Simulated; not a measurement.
# Eu2, r2SCAN: a self-consistent calculation at fixed positions

Program: an electronic-structure code (development build), plane waves with its own PAW datasets. The cell matches entry 9010990 of the Crystallography Open Database, at 1.005 times its volume per atom.

## Input

Lengths are in Å, energies in eV and positions fractional. Keys for the starting density, mixing and convergence are left out.

```yaml
crystal:
  lattice:
    - [0.0, 4.61329904, 0.0]
    - [2.30664952, -2.30664952, 2.30664952]
    - [-4.61329904, 0.0, 4.61329904]
  atoms:
    - { symbol: Eu, position: [0.0, 0.0, 0.0] }
    - { symbol: Eu, position: [0.5, 0.0, 0.5] }
kpoints:
  mp_grid: { grid: [5, 6, 3], shift: [0.5, 0.5, 0.5] }
magnetization:
  spin_polarized: true
scf:
  occupations: { method: gaussian, width: 0.0292 }
hamiltonian:
  pseudopotentials: { kind: paw }
  xc: r2scan
basis:
  ecutwfc: 500
```

## Result

- Free energy: -17560.3124 eV per cell, -8780.1562 eV per atom (its zero depends on the PAW datasets)
- Energy extrapolated to zero smearing: -17560.3118 eV per cell
- Valence electrons: 34
- k-points at the start of the run: 30
- Spin: collinear
- Total spin moment of the cell: about 15.7 μB

Electrons near each atom are the smooth valence density's integral over a sphere (radii in Å: Eu 1.40). The spheres may overlap, only waves up to 11 Å⁻¹ are summed, and the values aren't ionic charges. The spin moments are the program's own, from other spheres that don't overlap.

| Atom | Electrons | Spin moment, μB |
|---|---|---|
| Eu 1 | 14.74 | 7.32 |
| Eu 2 | 14.74 | 7.32 |

Long-wave Fourier components of the smooth valence density, as its integral over the cell times exp(-iG·r), in electrons:

| h k l | d, Å | Re | Im |
|---|---|---|---|
| 0 0 2 | 3.262 | 20.8 | 0.00 |
| 0 1 0 | 3.262 | 20.8 | 0.00 |
| 1 0 1 | 3.262 | 20.8 | 0.00 |
| 1 0 -1 | 3.262 | 20.8 | 0.00 |
| 1 -1 1 | 3.262 | 20.8 | 0.00 |
| 1 -1 -1 | 3.262 | 20.8 | 0.00 |
| 0 1 2 | 2.307 | 15.1 | 0.00 |
| 0 1 -2 | 2.307 | 15.1 | 0.00 |
| 2 -1 0 | 2.307 | 15.1 | 0.00 |
| 1 0 3 | 1.883 | 11.0 | 0.00 |
| 1 1 1 | 1.883 | 11.0 | 0.00 |
| 1 1 -1 | 1.883 | 11.0 | 0.00 |
| 1 -2 1 | 1.883 | 11.0 | 0.00 |
| 1 -2 -1 | 1.883 | 11.0 | 0.00 |

This state isn't known to be the ground state.
